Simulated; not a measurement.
# WK2RbF6, PBE: a self-consistent calculation at fixed positions

Program: an electronic-structure code (development build), plane waves with its own PAW datasets. The cell is a crystal's, with a point defect. It was generated, and needn't be a real material.

## Input

Lengths are in Å, energies in eV and positions fractional. Keys for the starting density, mixing and convergence are left out.

```yaml
crystal:
  lattice:
    - [0.000446, 4.493542, 4.517327]
    - [4.507749, -0.002115, 4.519889]
    - [4.49345, 4.481804, 0.012184]
  atoms:
    - { symbol: W, position: [0.012425, 0.996954, 0.988736] }
    - { symbol: K, position: [0.2409, 0.269162, 0.252542] }
    - { symbol: K, position: [0.765259, 0.738512, 0.732546] }
    - { symbol: Rb, position: [0.489967, 0.516178, 0.484415] }
    - { symbol: F, position: [0.794333, 0.195693, 0.194843] }
    - { symbol: F, position: [0.171776, 0.803873, 0.227697] }
    - { symbol: F, position: [0.213582, 0.785948, 0.789992] }
    - { symbol: F, position: [0.771684, 0.215424, 0.779499] }
    - { symbol: F, position: [0.200817, 0.197684, 0.80889] }
    - { symbol: F, position: [0.788573, 0.806636, 0.213004] }
kpoints:
  mp_grid: { grid: [4, 4, 4], shift: [0.0, 0.5, 0.0] }
magnetization:
  spin_polarized: false
scf:
  occupations: { method: fermi_dirac }
  lower_state_search: "off"
hamiltonian:
  pseudopotentials: { kind: paw }
  xc: pbe
total_charge: -1
basis:
  ecutwfc: 420
```

## Result

- Free energy: -21571.9632 eV per cell, -2157.1963 eV per atom (its zero depends on the PAW datasets)
- Energy extrapolated to zero smearing: -21571.7856 eV per cell
- Valence electrons: 84
- k-points at the start of the run: 32
- Spin: not polarised

Electrons near each atom are the smooth valence density's integral over a sphere (radii in Å: W 1.40, K 1.40, Rb 1.40, F 0.96). The spheres may overlap, only waves up to 11 Å⁻¹ are summed, and the values aren't ionic charges.

| Atom | Electrons |
|---|---|
| W 1 | 14.59 |
| K 2 | 7.86 |
| K 3 | 7.86 |
| Rb 4 | 7.57 |
| F 5 | 6.84 |
| F 6 | 6.86 |
| F 7 | 6.83 |
| F 8 | 6.74 |
| F 9 | 6.88 |
| F 10 | 6.81 |

Long-wave Fourier components of the smooth valence density, as its integral over the cell times exp(-iG·r), in electrons:

| h k l | d, Å | Re | Im |
|---|---|---|---|
| 0 1 0 | 5.204 | 14.5 | 0.84 |
| 1 1 1 | 5.201 | 16.2 | 0.19 |
| 1 0 0 | 5.200 | 16.0 | -0.46 |
| 0 0 1 | 5.182 | 13.1 | -0.03 |
| 1 1 0 | 4.513 | 18.0 | 1.45 |
| 0 1 1 | 4.500 | 17.8 | -2.59 |
| 1 0 1 | 4.489 | 17.1 | -1.33 |
| 1 2 1 | 3.192 | 15.9 | -0.47 |
| 2 1 1 | 3.186 | 15.2 | -1.99 |
| 1 -1 0 | 3.183 | 15.0 | -0.85 |
| 1 0 -1 | 3.181 | 14.6 | -0.06 |
| 0 1 -1 | 3.179 | 14.7 | -2.04 |
| 1 1 2 | 3.173 | 14.1 | -1.36 |
| 2 2 1 | 2.722 | -0.33 | 0.79 |

This state isn't known to be the ground state.
